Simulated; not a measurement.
# K2W2Cl8, BLYP with spin-orbit coupling: a self-consistent calculation at fixed positions

Program: an electronic-structure code (development build), plane waves with its own PAW datasets. The cell is a known structure type with other elements put in, at an estimated volume, with no exact symmetry. It was generated, and needn't be a real material.

## Input

Lengths are in Å, energies in eV and positions fractional. Keys for the starting density, mixing and convergence are left out.

```yaml
crystal:
  lattice:
    - [5.353658, 0.0, 0.0]
    - [-0.012135, 8.140872, 0.0]
    - [-0.338114, 0.011293, 9.20176]
  atoms:
    - { symbol: K, position: [0.57612, 0.07981, 0.62336] }
    - { symbol: K, position: [0.57759, 0.92002, 0.12316] }
    - { symbol: W, position: [0.46327, 0.72309, 0.79251] }
    - { symbol: W, position: [0.46456, 0.27694, 0.29142] }
    - { symbol: Cl, position: [0.09068, 0.47761, 0.13769] }
    - { symbol: Cl, position: [0.16944, 0.92552, 0.85158] }
    - { symbol: Cl, position: [0.81816, 0.58222, 0.01538] }
    - { symbol: Cl, position: [0.08995, 0.52219, 0.63765] }
    - { symbol: Cl, position: [0.81829, 0.41765, 0.51444] }
    - { symbol: Cl, position: [0.17022, 0.07457, 0.35104] }
    - { symbol: Cl, position: [0.88105, 0.88151, 0.40711] }
    - { symbol: Cl, position: [0.88067, 0.11886, 0.90664] }
kpoints:
  mp_grid: { grid: [4, 3, 2], shift: [0.0, 0.0, 0.0] }
magnetization:
  noncollinear: true
  spin_orbit: true
scf:
  occupations: { method: fermi_dirac, width: 0.0565 }
hamiltonian:
  pseudopotentials: { kind: paw_fr }
  xc: blyp
basis:
  ecutwfc: 420
```

## Result

- Free energy: -32626.6554 eV per cell, -2718.8879 eV per atom (its zero depends on the PAW datasets)
- Energy extrapolated to zero smearing: -32626.5807 eV per cell
- Valence electrons: 102
- k-points at the start of the run: 14
- Spin: spinor wavefunctions, with every site's spin moment under 0.01 μB

Electrons near each atom are the smooth valence density's integral over a sphere (radii in Å: K 1.40, W 1.40, Cl 1.28). The spheres may overlap, only waves up to 11 Å⁻¹ are summed, and the values aren't ionic charges.

| Atom | Electrons |
|---|---|
| K 1 | 7.84 |
| K 2 | 7.84 |
| W 3 | 11.95 |
| W 4 | 11.95 |
| Cl 5 | 6.31 |
| Cl 6 | 6.29 |
| Cl 7 | 6.32 |
| Cl 8 | 6.31 |
| Cl 9 | 6.32 |
| Cl 10 | 6.29 |
| Cl 11 | 6.24 |
| Cl 12 | 6.24 |

Long-wave Fourier components of the smooth valence density, as its integral over the cell times exp(-iG·r), in electrons:

| h k l | d, Å | Re | Im |
|---|---|---|---|
| 0 0 1 | 9.202 | 0.09 | -0.05 |
| 0 1 0 | 8.141 | 6.96 | -0.02 |
| 0 1 1 | 6.101 | -17.5 | 12.1 |
| 0 1 -1 | 6.093 | 17.5 | 12.0 |
| 1 0 0 | 5.350 | -6.14 | 3.81 |
| 1 0 -1 | 4.701 | -0.14 | -0.04 |
| 0 0 2 | 4.601 | -7.48 | 4.62 |
| 1 0 1 | 4.553 | 0.03 | 0.02 |
| 1 -1 0 | 4.474 | -9.37 | 0.97 |
| 1 1 0 | 4.468 | -9.27 | 1.02 |
| 1 -1 -1 | 4.074 | 13.8 | 23.0 |
| 0 2 0 | 4.070 | 9.12 | 0.02 |
| 1 1 -1 | 4.067 | -13.7 | -22.8 |
| 0 1 2 | 4.008 | -3.53 | 12.8 |

A later search on this cell and these settings reached a state 99 meV per atom lower, so the state above isn't the ground state.
